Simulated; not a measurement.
# As2CaZn2, PBE with spin-orbit coupling: a self-consistent calculation at fixed positions

Program: an electronic-structure code (development build), plane waves with its own PAW datasets. The cell matches entry 7221219 of the Crystallography Open Database, at 1.024 times its volume per atom.

## Input

Lengths are in Å, energies in eV and positions fractional. Keys for the starting density, mixing and convergence are left out.

```yaml
crystal:
  lattice:
    - [4.195738, 0.0, 0.0]
    - [-2.097869, 3.633618, 0.0]
    - [0.0, 0.0, 7.066825]
  atoms:
    - { symbol: As, position: [0.3333, 0.6667, 0.2583] }
    - { symbol: As, position: [0.6667, 0.3333, 0.7417] }
    - { symbol: Ca, position: [0.0, 0.0, 0.0] }
    - { symbol: Zn, position: [0.3333, 0.6667, 0.6303] }
    - { symbol: Zn, position: [0.6667, 0.3333, 0.3697] }
kpoints:
  mp_grid: { grid: [5, 5, 3], shift: [0.0, 0.0, 0.0] }
magnetization:
  noncollinear: true
  spin_orbit: true
scf:
  occupations: { method: cold, width: 0.0503 }
hamiltonian:
  pseudopotentials: { kind: paw_fr }
  xc: pbe
basis:
  ecutwfc: 420
```

## Result

- Free energy: -18170.8734 eV per cell, -3634.1747 eV per atom (its zero depends on the PAW datasets)
- Energy extrapolated to zero smearing: -18170.8734 eV per cell
- Valence electrons: 64
- k-points at the start of the run: 24
- Spin: spinor wavefunctions, with every site's spin moment under 0.01 μB

Electrons near each atom are the smooth valence density's integral over a sphere (radii in Å: As 1.40, Ca 1.40, Zn 1.40). The spheres may overlap, only waves up to 11 Å⁻¹ are summed, and the values aren't ionic charges.

| Atom | Electrons |
|---|---|
| As 1 | 14.25 |
| As 2 | 14.25 |
| Ca 3 | 8.41 |
| Zn 4 | 11.26 |
| Zn 5 | 11.26 |

Long-wave Fourier components of the smooth valence density, as its integral over the cell times exp(-iG·r), in electrons:

| h k l | d, Å | Re | Im |
|---|---|---|---|
| 0 0 1 | 7.067 | -7.90 | 0.00 |
| 0 1 0 | 3.634 | -14.1 | 0.00 |
| 1 0 0 | 3.634 | -14.1 | 0.00 |
| 1 -1 0 | 3.634 | -14.1 | 0.00 |
| 0 0 2 | 3.533 | -17.1 | 0.00 |
| 0 1 1 | 3.232 | 19.7 | 0.00 |
| 0 1 -1 | 3.232 | 5.16 | 0.00 |
| 1 0 1 | 3.232 | 5.16 | 0.00 |
| 1 0 -1 | 3.232 | 19.7 | 0.00 |
| 1 -1 1 | 3.232 | 19.7 | 0.00 |
| 1 -1 -1 | 3.232 | 5.16 | 0.00 |
| 0 1 2 | 2.533 | 25.7 | 0.00 |
| 0 1 -2 | 2.533 | 2.60 | 0.00 |
| 1 0 2 | 2.533 | 2.60 | 0.00 |

This state isn't known to be the ground state.
